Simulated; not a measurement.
# KBaGa2H2Sn2, r2SCAN: a self-consistent calculation at fixed positions

Program: an electronic-structure code (development build), plane waves with its own PAW datasets. The cell is a crystal's, with a point defect. It was generated, and needn't be a real material.

## Input

Lengths are in Å, energies in eV and positions fractional. Keys for the starting density, mixing and convergence are left out.

```yaml
crystal:
  lattice:
    - [7.050325, 4.263149, 0.050053]
    - [-2.201895, 4.006436, -0.037245]
    - [0.050724, -0.020692, 5.268115]
  atoms:
    - { symbol: K, position: [0.980931, 0.976166, 0.980701] }
    - { symbol: Ba, position: [0.485248, 0.476796, 0.02032] }
    - { symbol: Ga, position: [0.353879, 0.001622, 0.564832] }
    - { symbol: Ga, position: [0.830005, 0.517362, 0.529454] }
    - { symbol: H, position: [0.341421, 0.014025, 0.883132] }
    - { symbol: H, position: [0.834062, 0.509604, 0.825736] }
    - { symbol: Sn, position: [0.178719, 0.52458, 0.480318] }
    - { symbol: Sn, position: [0.682291, 0.986186, 0.413135] }
kpoints:
  mp_grid: { grid: [3, 4, 4], shift: [0.5, 0.0, 0.0] }
magnetization:
  spin_polarized: false
scf:
  occupations: { method: fermi_dirac, width: 0.0116 }
  lower_state_search: "off"
hamiltonian:
  pseudopotentials: { kind: paw }
  xc: r2scan
basis:
  ecutwfc: 500
```

## Result

- Free energy: -27198.9130 eV per cell, -3399.8641 eV per atom (its zero depends on the PAW datasets)
- Energy extrapolated to zero smearing: -27198.9127 eV per cell
- Valence electrons: 75
- k-points at the start of the run: 26
- Spin: not polarised

Electrons near each atom are the smooth valence density's integral over a sphere (radii in Å: K 1.40, Ba 1.40, Ga 1.40, H 0.66, Sn 1.40). The spheres may overlap, only waves up to 11 Å⁻¹ are summed, and the values aren't ionic charges.

| Atom | Electrons |
|---|---|
| K 1 | 7.84 |
| Ba 2 | 7.35 |
| Ga 3 | 12.09 |
| Ga 4 | 12.19 |
| H 5 | 0.67 |
| H 6 | 0.69 |
| Sn 7 | 12.26 |
| Sn 8 | 12.36 |

Long-wave Fourier components of the smooth valence density, as its integral over the cell times exp(-iG·r), in electrons:

| h k l | d, Å | Re | Im |
|---|---|---|---|
| 1 0 0 | 8.232 | -1.62 | 1.36 |
| 0 0 1 | 5.267 | -27.9 | 0.58 |
| 0 1 0 | 4.567 | 0.99 | 3.77 |
| 1 0 1 | 4.463 | 5.91 | 1.60 |
| 1 0 -1 | 4.411 | -4.43 | -1.81 |
| 2 0 0 | 4.116 | -11.0 | 7.26 |
| 1 1 0 | 4.066 | -10.3 | 3.42 |
| 1 -1 0 | 3.925 | -8.78 | -2.04 |
| 0 1 -1 | 3.480 | 3.09 | -2.33 |
| 0 1 1 | 3.422 | 3.57 | -3.32 |
| 2 0 1 | 3.264 | 15.7 | 0.23 |
| 1 1 -1 | 3.232 | 14.8 | 2.65 |
| 2 0 -1 | 3.223 | 36.5 | -2.54 |
| 1 1 1 | 3.205 | 35.1 | 0.06 |

This state isn't known to be the ground state.
